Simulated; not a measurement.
# S2SmNa, PBE: a self-consistent calculation at fixed positions

Program: an electronic-structure code (development build), plane waves with its own PAW datasets. The cell is a known structure type with other elements put in, then strained and with its atoms displaced. It was generated, and needn't be a real material.

## Input

Lengths are in Å, energies in eV and positions fractional. Keys for the starting density, mixing and convergence are left out.

```yaml
crystal:
  lattice:
    - [3.975822, -0.046244, 0.01341]
    - [-2.027959, 3.442508, -0.068789]
    - [-1.978397, 1.040685, 6.564021]
  atoms:
    - { symbol: S, position: [0.255899, 0.726802, 0.790858] }
    - { symbol: S, position: [0.698944, 0.271659, 0.20698] }
    - { symbol: Sm, position: [0.996167, 0.01833, 0.005821] }
    - { symbol: Na, position: [0.471342, 0.431671, 0.491049] }
kpoints:
  mp_grid: { grid: [5, 5, 3], shift: [0.5, 0.0, 0.0] }
magnetization:
  spin_polarized: false
scf:
  occupations: { method: fermi_dirac }
  lower_state_search: "off"
hamiltonian:
  pseudopotentials: { kind: paw }
  xc: pbe
basis:
  ecutwfc: 420
```

## Result

- Free energy: -11537.2800 eV per cell, -2884.3200 eV per atom (its zero depends on the PAW datasets)
- Energy extrapolated to zero smearing: -11536.9139 eV per cell
- Valence electrons: 37
- k-points at the start of the run: 38
- Spin: not polarised

Electrons near each atom are the smooth valence density's integral over a sphere (radii in Å: S 1.32, Sm 1.40, Na 1.40). The spheres may overlap, only waves up to 11 Å⁻¹ are summed, and the values aren't ionic charges.

| Atom | Electrons |
|---|---|
| S 1 | 5.43 |
| S 2 | 5.49 |
| Sm 3 | 13.87 |
| Na 4 | 8.25 |

Long-wave Fourier components of the smooth valence density, as the integral over the cell of the density times exp(-iG·r), in electrons:

| h k l | d, Å | Re | Im |
|---|---|---|---|
| 0 0 1 | 6.588 | 8.17 | -0.93 |
| 1 -1 -1 | 3.405 | 3.26 | 3.85 |
| 0 1 0 | 3.388 | 2.31 | -4.03 |
| 1 0 0 | 3.345 | 1.55 | -1.18 |
| 1 -1 0 | 3.300 | 10.1 | -1.22 |
| 0 0 2 | 3.294 | 10.9 | 0.00 |
| 1 0 -1 | 3.229 | 10.1 | 0.58 |
| 0 1 1 | 3.193 | 9.18 | 1.73 |
| 0 1 -1 | 2.860 | 18.9 | 1.73 |
| 1 -1 -2 | 2.809 | 18.6 | 0.01 |
| 1 0 1 | 2.785 | 18.4 | 2.04 |
| 1 -1 1 | 2.640 | -0.93 | 1.66 |
| 1 0 -2 | 2.595 | -0.19 | 0.11 |
| 0 1 2 | 2.539 | 0.37 | -4.58 |

This state isn't known to be the ground state. Spin polarisation was switched off, and a magnetic state may lie much lower.
